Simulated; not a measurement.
# CHf, PBEsol: a self-consistent calculation at fixed positions

Program: an electronic-structure code (development build), plane waves with its own PAW datasets. The cell is strained, with displaced atoms. It was generated, and needn't be a real material.

## Input

Lengths are in Å, energies in eV and positions fractional. Keys for the starting density, mixing and convergence are left out.

```yaml
crystal:
  lattice:
    - [-0.018342, 2.289672, 2.257487]
    - [2.256529, 0.013126, 2.226018]
    - [2.26197, 2.263645, 0.007685]
  atoms:
    - { symbol: C, position: [0.963613, 0.054226, 0.946178] }
    - { symbol: Hf, position: [0.481002, 0.526676, 0.501315] }
kpoints:
  mp_grid: { grid: [7, 7, 7], shift: [0.0, 0.0, 0.5] }
magnetization:
  spin_polarized: false
scf:
  occupations: { method: fermi_dirac }
  lower_state_search: "off"
hamiltonian:
  pseudopotentials: { kind: paw }
  xc: pbesol
basis:
  ecutwfc: 420
```

## Result

- Free energy: -15846.4784 eV per cell, -7923.2392 eV per atom (its zero depends on the PAW datasets)
- Energy extrapolated to zero smearing: -15846.4752 eV per cell
- Valence electrons: 30
- k-points at the start of the run: 172
- Spin: not polarised

Electrons near each atom are the smooth valence density's integral over a sphere (radii in Å: C 1.06, Hf 1.40). The spheres may overlap, only waves up to 11 Å⁻¹ are summed, and the values aren't ionic charges.

| Atom | Electrons |
|---|---|
| C 1 | 4.03 |
| Hf 2 | 24.58 |

Long-wave Fourier components of the smooth valence density, as its integral over the cell times exp(-iG·r), in electrons:

| h k l | d, Å | Re | Im |
|---|---|---|---|
| 1 0 0 | 2.637 | -13.7 | -1.41 |
| 1 1 1 | 2.609 | -13.7 | 1.37 |
| 0 0 1 | 2.597 | -13.8 | 0.83 |
| 0 1 0 | 2.588 | -13.5 | 1.92 |
| 1 0 1 | 2.270 | 15.2 | 2.46 |
| 0 1 1 | 2.268 | 15.3 | -2.42 |
| 1 1 0 | 2.238 | 15.3 | -0.85 |
| 1 -1 0 | 1.609 | 9.00 | 2.84 |
| 2 1 1 | 1.607 | 9.36 | 0.82 |
| 1 0 -1 | 1.601 | 9.32 | 1.05 |
| 1 1 2 | 1.600 | 9.27 | -0.24 |
| 1 2 1 | 1.585 | 8.98 | -1.98 |
| 0 1 -1 | 1.580 | 8.92 | -1.72 |
| 2 0 1 | 1.377 | -6.19 | -1.30 |

This state isn't known to be the ground state.
